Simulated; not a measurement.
# HAlF4, PBE: a self-consistent calculation at fixed positions

Program: an electronic-structure code (development build), plane waves with its own PAW datasets. The cell is a known structure type with other elements put in, at an estimated volume. It was generated, and needn't be a real material.

## Input

Lengths are in Å, energies in eV and positions fractional. Keys for the starting density, mixing and convergence are left out.

```yaml
crystal:
  lattice:
    - [3.256301, 0.0, 0.0]
    - [0.0, 3.256301, 0.0]
    - [0.0, 0.0, 5.745884]
  atoms:
    - { symbol: H, position: [0.0, 0.0, 0.0] }
    - { symbol: Al, position: [0.5, 0.5, 0.5] }
    - { symbol: F, position: [0.5, 0.0, 0.5] }
    - { symbol: F, position: [0.0, 0.5, 0.5] }
    - { symbol: F, position: [0.5, 0.5, 0.215] }
    - { symbol: F, position: [0.5, 0.5, 0.785] }
kpoints:
  mp_grid: { grid: [6, 6, 3], shift: [0.0, 0.0, 0.5] }
magnetization:
  spin_polarized: false
scf:
  occupations: { method: methfessel_paxton, width: 0.018 }
  lower_state_search: "off"
hamiltonian:
  pseudopotentials: { kind: paw }
  xc: pbe
basis:
  ecutwfc: 420
```

## Result

- Free energy: -3785.0229 eV per cell, -630.8371 eV per atom (its zero depends on the PAW datasets)
- Energy extrapolated to zero smearing: -3785.0229 eV per cell
- Valence electrons: 32
- k-points at the start of the run: 20
- Spin: not polarised

Electrons near each atom are the smooth valence density's integral over a sphere (radii in Å: H 0.66, Al 1.40, F 0.96). The spheres may overlap, only waves up to 11 Å⁻¹ are summed, and the values aren't ionic charges.

| Atom | Electrons |
|---|---|
| H 1 | 0.22 |
| Al 2 | 8.98 |
| F 3 | 6.98 |
| F 4 | 6.98 |
| F 5 | 6.74 |
| F 6 | 6.74 |

Long-wave Fourier components of the smooth valence density, as its integral over the cell times exp(-iG·r), in electrons:

| h k l | d, Å | Re | Im |
|---|---|---|---|
| 0 0 1 | 5.746 | -11.4 | 0.00 |
| 0 1 0 | 3.256 | -11.7 | 0.00 |
| 1 0 0 | 3.256 | -11.7 | 0.00 |
| 0 0 2 | 2.873 | 1.78 | 0.00 |
| 0 1 1 | 2.833 | -1.68 | 0.00 |
| 0 1 -1 | 2.833 | -1.68 | 0.00 |
| 1 0 1 | 2.833 | -1.68 | 0.00 |
| 1 0 -1 | 2.833 | -1.68 | 0.00 |
| 1 1 0 | 2.303 | 0.12 | 0.00 |
| 1 -1 0 | 2.303 | 0.12 | 0.00 |
| 0 1 2 | 2.154 | 7.97 | 0.00 |
| 0 1 -2 | 2.154 | 7.97 | 0.00 |
| 1 0 2 | 2.154 | 7.97 | 0.00 |
| 1 0 -2 | 2.154 | 7.97 | 0.00 |

This state isn't known to be the ground state.
